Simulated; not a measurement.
# CePt2Ge2, r2SCAN +U with spin-orbit coupling: a self-consistent calculation at fixed positions

Program: an electronic-structure code (development build), plane waves with its own PAW datasets. The cell is a known structure type with other elements put in, at an estimated volume. It was generated, and needn't be a real material.

## Input

Lengths are in Å, energies in eV and positions fractional. Keys for the starting density, mixing and convergence are left out.

```yaml
crystal:
  lattice:
    - [0.0, 4.256318, 0.0]
    - [4.256318, 0.0, 0.0]
    - [2.128159, 2.128159, -5.2939]
  atoms:
    - { symbol: Ce, position: [0.0, 0.0, 0.0] }
    - { symbol: Pt, position: [0.75, 0.25, 0.5] }
    - { symbol: Pt, position: [0.25, 0.75, 0.5] }
    - { symbol: Ge, position: [0.3758, 0.3758, 0.2484] }
    - { symbol: Ge, position: [0.6242, 0.6242, 0.7516] }
kpoints:
  mp_grid: { grid: [5, 5, 4], shift: [0.5, 0.5, 0.0] }
magnetization:
  noncollinear: true
  spin_orbit: true
scf:
  occupations: { method: fermi_dirac }
hamiltonian:
  pseudopotentials: { kind: paw_fr }
  xc: r2scan
  hubbard:
    projectors: all-electron-ortho-atomic
    sites: [{ species: Pt, l: d, u_eff: 6.23 }]
basis:
  ecutwfc: 500
```

## Result

- Free energy: -40198.4252 eV per cell, -8039.6850 eV per atom (its zero depends on the PAW datasets)
- Energy extrapolated to zero smearing: -40198.3093 eV per cell
- Valence electrons: 76
- k-points at the start of the run: 33
- Spin: spinor wavefunctions, with every site's spin moment under 0.01 μB

Electrons near each atom are the smooth valence density's integral over a sphere (radii in Å: Ce 1.40, Pt 1.40, Ge 1.40). The spheres may overlap, only waves up to 11 Å⁻¹ are summed, and the values aren't ionic charges.

| Atom | Electrons |
|---|---|
| Ce 1 | 9.15 |
| Pt 2 | 17.31 |
| Pt 3 | 17.31 |
| Ge 4 | 13.25 |
| Ge 5 | 13.25 |

Eigenvalues of the Hubbard occupation matrices (spin and orbital together):

- Pt 2 5d: 0.90 0.90 0.91 0.91 0.91 0.91 0.95 0.95 0.95 0.95
- Pt 3 5d: 0.90 0.90 0.91 0.91 0.91 0.91 0.95 0.95 0.95 0.95

Long-wave Fourier components of the smooth valence density, as its integral over the cell times exp(-iG·r), in electrons:

| h k l | d, Å | Re | Im |
|---|---|---|---|
| 0 0 1 | 5.294 | -21.8 | 0.00 |
| 0 1 0 | 3.949 | -9.15 | 0.00 |
| 0 1 1 | 3.949 | -9.15 | 0.00 |
| 1 0 0 | 3.949 | -9.15 | 0.00 |
| 1 0 1 | 3.949 | -9.15 | 0.00 |
| 1 1 1 | 3.010 | 1.73 | 0.00 |
| 1 -1 0 | 3.010 | 1.73 | 0.00 |
| 0 1 2 | 2.717 | 16.3 | 0.00 |
| 0 1 -1 | 2.717 | 16.3 | 0.00 |
| 1 0 2 | 2.717 | 16.3 | 0.00 |
| 1 0 -1 | 2.717 | 16.3 | 0.00 |
| 0 0 2 | 2.647 | 4.79 | 0.00 |
| 1 1 0 | 2.616 | 22.7 | 0.00 |
| 1 1 2 | 2.616 | 22.7 | 0.00 |

A later search on this cell and these settings reached a state 34 meV per atom lower, so the state above isn't the ground state. An open f shell has many self-consistent states, and a run often ends in a higher one.
